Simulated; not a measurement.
# Zr7Os7, r2SCAN: a self-consistent calculation at fixed positions

Program: an electronic-structure code (development build), plane waves with its own PAW datasets. The cell is a slab in vacuum. It was generated, and needn't be a real material.

## Input

Lengths are in Å, energies in eV and positions fractional. Keys for the starting density, mixing and convergence are left out.

```yaml
crystal:
  lattice:
    - [3.274553, 0.0, 0.0]
    - [-0.003421, 3.271396, 0.0]
    - [0.0, 0.0, 35.027606]
  atoms:
    - { symbol: Zr, position: [0.499689, 0.456324, 0.07257] }
    - { symbol: Zr, position: [0.48271, 0.494548, 0.163983] }
    - { symbol: Zr, position: [0.562884, 0.520066, 0.253821] }
    - { symbol: Zr, position: [0.474874, 0.524804, 0.348513] }
    - { symbol: Zr, position: [0.482784, 0.477922, 0.4412] }
    - { symbol: Zr, position: [0.485229, 0.481434, 0.532719] }
    - { symbol: Zr, position: [0.479273, 0.495428, 0.625927] }
    - { symbol: Os, position: [0.972571, 0.974668, 0.019356] }
    - { symbol: Os, position: [0.970537, 0.998669, 0.113474] }
    - { symbol: Os, position: [0.989597, 0.979934, 0.209051] }
    - { symbol: Os, position: [0.017414, 0.933098, 0.300044] }
    - { symbol: Os, position: [0.974858, 0.0204, 0.396775] }
    - { symbol: Os, position: [0.956072, 0.999769, 0.486033] }
    - { symbol: Os, position: [0.978822, 0.013619, 0.583822] }
kpoints:
  mp_grid: { grid: [6, 6, 1], shift: [0.0, 0.5, 0.0] }
magnetization:
  spin_polarized: false
scf:
  occupations: { method: fermi_dirac }
  lower_state_search: "off"
hamiltonian:
  pseudopotentials: { kind: paw }
  xc: r2scan
basis:
  ecutwfc: 500
```

## Result

- Free energy: -109150.8074 eV per cell, -7796.4862 eV per atom (its zero depends on the PAW datasets)
- Energy extrapolated to zero smearing: -109150.6947 eV per cell
- Valence electrons: 196
- k-points at the start of the run: 18
- Spin: not polarised

Electrons near each atom are the smooth valence density's integral over a sphere (radii in Å: Zr 1.40, Os 1.40). The spheres may overlap, only waves up to 11 Å⁻¹ are summed, and the values aren't ionic charges.

| Atom | Electrons |
|---|---|
| Zr 1 | 10.23 |
| Zr 2 | 10.19 |
| Zr 3 | 10.36 |
| Zr 4 | 10.19 |
| Zr 5 | 10.32 |
| Zr 6 | 10.15 |
| Zr 7 | 10.11 |
| Os 8 | 14.44 |
| Os 9 | 14.99 |
| Os 10 | 15.02 |
| Os 11 | 14.96 |
| Os 12 | 14.95 |
| Os 13 | 14.97 |
| Os 14 | 14.92 |

Long-wave Fourier components of the smooth valence density, as its integral over the cell times exp(-iG·r), in electrons:

| h k l | d, Å | Re | Im |
|---|---|---|---|
| 0 0 1 | 35.028 | -36.9 | -76.4 |
| 0 0 2 | 17.514 | 24.0 | -30.0 |
| 0 0 3 | 11.676 | -4.79 | -0.64 |
| 0 0 4 | 8.757 | -4.10 | -18.8 |
| 0 0 5 | 7.005 | 12.5 | -11.0 |
| 0 0 6 | 5.838 | -6.72 | 1.94 |
| 0 0 7 | 5.004 | 2.09 | -12.7 |
| 0 0 8 | 4.378 | 9.72 | 3.72 |
| 0 0 9 | 3.892 | -1.65 | -1.51 |
| 0 0 10 | 3.503 | 23.9 | -8.11 |
| 1 0 0 | 3.275 | 23.6 | 7.39 |
| 0 1 0 | 3.271 | 23.1 | 2.83 |
| 1 0 1 | 3.260 | 5.12 | -11.7 |
| 1 0 -1 | 3.260 | -1.06 | 12.6 |

This state isn't known to be the ground state.
